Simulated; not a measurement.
# P2Ni2Y, PBE with spin-orbit coupling: a self-consistent calculation at fixed positions

Program: an electronic-structure code (development build), plane waves with its own PAW datasets. The cell matches entry 1538586 of the Crystallography Open Database, at 1.032 times its volume per atom.

## Input

Lengths are in Å, energies in eV and positions fractional. Keys for the starting density, mixing and convergence are left out.

```yaml
crystal:
  lattice:
    - [0.0, 3.899169, 0.0]
    - [3.899169, 0.0, 0.0]
    - [1.949585, 1.949585, -4.714569]
  atoms:
    - { symbol: P, position: [0.375, 0.375, 0.25] }
    - { symbol: P, position: [0.625, 0.625, 0.75] }
    - { symbol: Ni, position: [0.75, 0.25, 0.5], spin: 2, spin_axis: [0.35696, 0.35696, -0.86322] }
    - { symbol: Ni, position: [0.25, 0.75, 0.5], spin: 2, spin_axis: [0.35696, 0.35696, -0.86322] }
    - { symbol: "Y", position: [0.0, 0.0, 0.0] }
kpoints:
  mp_grid: { grid: [5, 5, 4], shift: [0.0, 0.0, 0.0] }
magnetization:
  noncollinear: true
  spin_orbit: true
scf:
  occupations: { method: fermi_dirac, width: 0.1248 }
hamiltonian:
  pseudopotentials: { kind: paw_fr }
  xc: pbe
basis:
  ecutwfc: 420
```

## Result

- Free energy: -17046.0260 eV per cell, -3409.2052 eV per atom (its zero depends on the PAW datasets)
- Energy extrapolated to zero smearing: -17045.9769 eV per cell
- Valence electrons: 57
- k-points at the start of the run: 33
- Spin: spinor wavefunctions, with every site's spin moment under 0.01 μB

Electrons near each atom are the smooth valence density's integral over a sphere (radii in Å: P 1.39, Ni 1.38, Y 1.40). The spheres may overlap, only waves up to 11 Å⁻¹ are summed, and the values aren't ionic charges.

| Atom | Electrons |
|---|---|
| P 1 | 4.98 |
| P 2 | 4.98 |
| Ni 3 | 18.16 |
| Ni 4 | 18.16 |
| Y 5 | 8.95 |

Long-wave Fourier components of the smooth valence density, as its integral over the cell times exp(-iG·r), in electrons:

| h k l | d, Å | Re | Im |
|---|---|---|---|
| 0 0 1 | 4.715 | -24.1 | 0.00 |
| 0 1 1 | 3.603 | 2.88 | 0.00 |
| 1 0 1 | 3.603 | 2.88 | 0.00 |
| 0 1 0 | 3.603 | 2.88 | 0.00 |
| 1 0 0 | 3.603 | 2.88 | 0.00 |
| 1 -1 0 | 2.757 | -18.6 | 0.00 |
| 1 1 1 | 2.757 | -18.6 | 0.00 |
| 0 1 2 | 2.447 | 5.40 | 0.00 |
| 1 0 2 | 2.447 | 5.40 | 0.00 |
| 0 1 -1 | 2.447 | 5.40 | 0.00 |
| 1 0 -1 | 2.447 | 5.40 | 0.00 |
| 1 1 2 | 2.380 | 27.7 | 0.00 |
| 1 -1 1 | 2.380 | 27.7 | 0.00 |
| 1 -1 -1 | 2.380 | 27.7 | 0.00 |

This state isn't known to be the ground state.
